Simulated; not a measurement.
# Si3Be2O8, PBE: a self-consistent calculation at fixed positions

Program: an electronic-structure code (development build), plane waves with its own PAW datasets. The cell is a known structure type with other elements put in, then strained and with its atoms displaced. It was generated, and needn't be a real material.

## Input

Lengths are in Å, energies in eV and positions fractional. Keys for the starting density, mixing and convergence are left out.

```yaml
crystal:
  lattice:
    - [5.095479, 0.068312, -0.000833]
    - [-2.488579, 4.320404, -0.016567]
    - [-2.529053, 1.393026, 6.400769]
  atoms:
    - { symbol: Si, position: [0.990081, 0.990787, 0.000892] }
    - { symbol: Si, position: [0.211019, 0.793121, 0.622882] }
    - { symbol: Si, position: [0.791158, 0.202743, 0.380722] }
    - { symbol: Be, position: [0.408489, 0.597679, 0.218353] }
    - { symbol: Be, position: [0.597264, 0.408047, 0.77943] }
    - { symbol: O, position: [0.7326, 0.279107, 0.697784] }
    - { symbol: O, position: [0.727265, 0.757607, 0.69592] }
    - { symbol: O, position: [0.247248, 0.274992, 0.697071] }
    - { symbol: O, position: [0.272306, 0.724403, 0.304001] }
    - { symbol: O, position: [0.76211, 0.728647, 0.30902] }
    - { symbol: O, position: [0.270219, 0.235174, 0.303961] }
    - { symbol: O, position: [0.332223, 0.670997, 0.988729] }
    - { symbol: O, position: [0.66448, 0.331331, 0.013321] }
kpoints:
  mp_grid: { grid: [4, 4, 3], shift: [0.5, 0.5, 0.5] }
magnetization:
  spin_polarized: false
scf:
  occupations: { method: fermi_dirac }
  lower_state_search: "off"
hamiltonian:
  pseudopotentials: { kind: paw }
  xc: pbe
basis:
  ecutwfc: 420
```

## Result

- Free energy: -6617.2164 eV per cell, -509.0166 eV per atom (its zero depends on the PAW datasets)
- Energy extrapolated to zero smearing: -6617.0165 eV per cell
- Valence electrons: 64
- k-points at the start of the run: 24
- Spin: not polarised

Electrons near each atom are the smooth valence density's integral over a sphere (radii in Å: Si 1.40, Be 1.31, O 0.95). The spheres may overlap, only waves up to 11 Å⁻¹ are summed, and the values aren't ionic charges.

| Atom | Electrons |
|---|---|
| Si 1 | 2.33 |
| Si 2 | 2.39 |
| Si 3 | 2.39 |
| Be 4 | 6.34 |
| Be 5 | 6.61 |
| O 6 | 5.55 |
| O 7 | 5.54 |
| O 8 | 5.52 |
| O 9 | 5.54 |
| O 10 | 5.52 |
| O 11 | 5.51 |
| O 12 | 5.53 |
| O 13 | 5.51 |

Long-wave Fourier components of the smooth valence density, as its integral over the cell times exp(-iG·r), in electrons:

| h k l | d, Å | Re | Im |
|---|---|---|---|
| 0 0 1 | 6.406 | -0.75 | 0.06 |
| 1 0 0 | 4.331 | -6.49 | 0.08 |
| 0 1 0 | 4.253 | -6.52 | 0.24 |
| 1 -1 -1 | 4.236 | -6.29 | -0.07 |
| 1 0 -1 | 4.044 | 4.05 | 0.05 |
| 1 -1 0 | 3.965 | 4.52 | -0.31 |
| 0 1 1 | 3.954 | 4.18 | -0.55 |
| 1 0 1 | 3.258 | -11.1 | -0.28 |
| 0 1 -1 | 3.238 | -10.7 | 0.29 |
| 1 -1 -2 | 3.217 | -10.2 | -0.04 |
| 0 0 2 | 3.203 | -12.5 | 0.19 |
| 1 0 -2 | 2.914 | -5.97 | -0.08 |
| 1 -1 1 | 2.884 | -5.77 | 0.10 |
| 0 1 2 | 2.870 | -5.97 | 0.56 |

This state isn't known to be the ground state.
